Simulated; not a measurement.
# K2PtS2, a composed functional: a self-consistent calculation at fixed positions

Program: an electronic-structure code (development build), plane waves with its own PAW datasets. The cell is strained, with displaced atoms. It was generated, and needn't be a real material.

## Input

Lengths are in Å, energies in eV and positions fractional. Keys for the starting density, mixing and convergence are left out.

```yaml
crystal:
  lattice:
    - [-0.030833, 0.112399, 3.551766]
    - [4.693819, -3.60546, 1.624812]
    - [4.689105, 3.558417, -1.705287]
  atoms:
    - { symbol: K, position: [0.519752, 0.693521, 0.675222] }
    - { symbol: K, position: [0.465637, 0.310281, 0.31459] }
    - { symbol: Pt, position: [0.990931, 0.990373, 0.023007] }
    - { symbol: S, position: [0.729144, 0.792317, 0.225298] }
    - { symbol: S, position: [0.333116, 0.197592, 0.797112] }
kpoints:
  mp_grid: { grid: [6, 3, 3], shift: [0.0, 0.0, 0.0] }
magnetization:
  spin_polarized: false
scf:
  occupations: { method: fermi_dirac, width: 0.099 }
  lower_state_search: "off"
hamiltonian:
  pseudopotentials: { kind: paw }
  xc: { exchange: r2scan, correlation: pbe }
basis:
  ecutwfc: 500
```

## Result

- Free energy: -17436.9468 eV per cell, -3487.3894 eV per atom (its zero depends on the PAW datasets)
- Energy extrapolated to zero smearing: -17436.9468 eV per cell
- Valence electrons: 48
- k-points at the start of the run: 28
- Spin: not polarised

Electrons near each atom are the smooth valence density's integral over a sphere (radii in Å: K 1.40, Pt 1.40, S 1.32). The spheres may overlap, only waves up to 11 Å⁻¹ are summed, and the values aren't ionic charges.

| Atom | Electrons |
|---|---|
| K 1 | 7.85 |
| K 2 | 7.86 |
| Pt 3 | 17.33 |
| S 4 | 5.69 |
| S 5 | 5.51 |

Long-wave Fourier components of the smooth valence density, as the integral over the cell of the density times exp(-iG·r), in electrons:

| h k l | d, Å | Re | Im |
|---|---|---|---|
| 0 1 0 | 5.770 | 13.1 | 1.09 |
| 0 0 1 | 5.719 | 11.3 | -2.58 |
| 0 1 1 | 4.691 | 13.7 | -1.75 |
| 0 1 -1 | 3.633 | 17.9 | 1.42 |
| 1 0 -1 | 3.336 | 11.7 | 3.30 |
| 1 1 0 | 3.299 | 7.66 | 2.51 |
| 1 0 0 | 3.268 | -0.84 | 0.53 |
| 1 1 -1 | 3.112 | -0.21 | 2.98 |
| 0 2 0 | 2.885 | -0.91 | 1.18 |
| 0 2 1 | 2.882 | 20.9 | -0.17 |
| 0 1 2 | 2.863 | 19.8 | -1.93 |
| 0 0 2 | 2.860 | -0.55 | -2.75 |
| 1 -1 -1 | 2.706 | 13.3 | 1.78 |
| 1 1 1 | 2.657 | 15.9 | 0.43 |

This state isn't known to be the ground state.
